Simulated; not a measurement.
# I6P2, HSE06: a self-consistent calculation at fixed positions

Program: an electronic-structure code (development build), plane waves with its own PAW datasets. The cell is a crystal's, with a point defect. It was generated, and needn't be a real material.

## Input

Lengths are in Å, energies in eV and positions fractional. Keys for the starting density, mixing and convergence are left out.

```yaml
crystal:
  lattice:
    - [3.867566, 6.271044, -0.275633]
    - [-3.655459, 6.148583, -0.162793]
    - [-0.182561, -4.390801, 7.505477]
  atoms:
    - { symbol: I, position: [0.197737, 0.194528, 0.617461] }
    - { symbol: P, position: [0.82861, 0.791148, 0.384169] }
    - { symbol: I, position: [0.428214, 0.058239, 0.230349] }
    - { symbol: I, position: [0.760278, 0.423032, 0.246871] }
    - { symbol: I, position: [0.01736, 0.758392, 0.265319] }
    - { symbol: P, position: [0.561553, 0.942203, 0.771196] }
    - { symbol: I, position: [0.245994, 0.597545, 0.784315] }
    - { symbol: I, position: [0.95134, 0.250002, 0.753213] }
kpoints:
  mp_grid: { grid: [2, 2, 1], shift: [0, 0, 0] }
magnetization:
  spin_polarized: false
scf:
  occupations: { method: fermi_dirac, width: 0.0585 }
hamiltonian:
  pseudopotentials: { kind: paw }
  xc: hse06
basis:
  ecutwfc: 420
```

## Result

The hybrid ran on the mesh above. Its free energy and density were then corrected to a 3×3×3 mesh, by adding the change that a PBE run showed between the two meshes.

- Free energy: -46609.5703 eV per cell, -5826.1963 eV per atom (its zero depends on the PAW datasets)
- Valence electrons: 112
- k-points at the start of the run: 4
- Spin: not polarised

Electrons near each atom are the smooth valence density's integral over a sphere (radii in Å: I 1.40, P 1.39). The spheres may overlap, only waves up to 11 Å⁻¹ are summed, and the values aren't ionic charges.

| Atom | Electrons |
|---|---|
| I 1 | 15.17 |
| P 2 | 4.97 |
| I 3 | 15.04 |
| I 4 | 15.08 |
| I 5 | 15.49 |
| P 6 | 3.98 |
| I 7 | 15.09 |
| I 8 | 15.21 |

Long-wave Fourier components of the smooth valence density, as its integral over the cell times exp(-iG·r), in electrons:

| h k l | d, Å | Re | Im |
|---|---|---|---|
| 0 0 1 | 7.344 | -9.48 | -3.75 |
| 1 0 0 | 6.151 | 19.2 | -12.6 |
| 1 1 -1 | 6.074 | 0.49 | -3.71 |
| 0 1 0 | 6.074 | -0.90 | -12.2 |
| 1 0 -1 | 5.766 | -34.0 | -6.04 |
| 0 1 -1 | 5.521 | -23.3 | 13.3 |
| 1 1 0 | 5.249 | -10.9 | -8.08 |
| 1 1 -2 | 4.264 | 13.5 | -11.0 |
| 0 1 1 | 4.135 | 11.7 | -0.07 |
| 1 0 1 | 4.087 | 16.1 | 13.4 |
| 1 -1 0 | 3.759 | -13.6 | -8.98 |
| 1 0 -2 | 3.758 | -1.84 | -2.20 |
| 0 0 2 | 3.672 | -57.8 | -4.31 |
| 2 1 -1 | 3.670 | -20.5 | 4.61 |

This state isn't known to be the ground state.
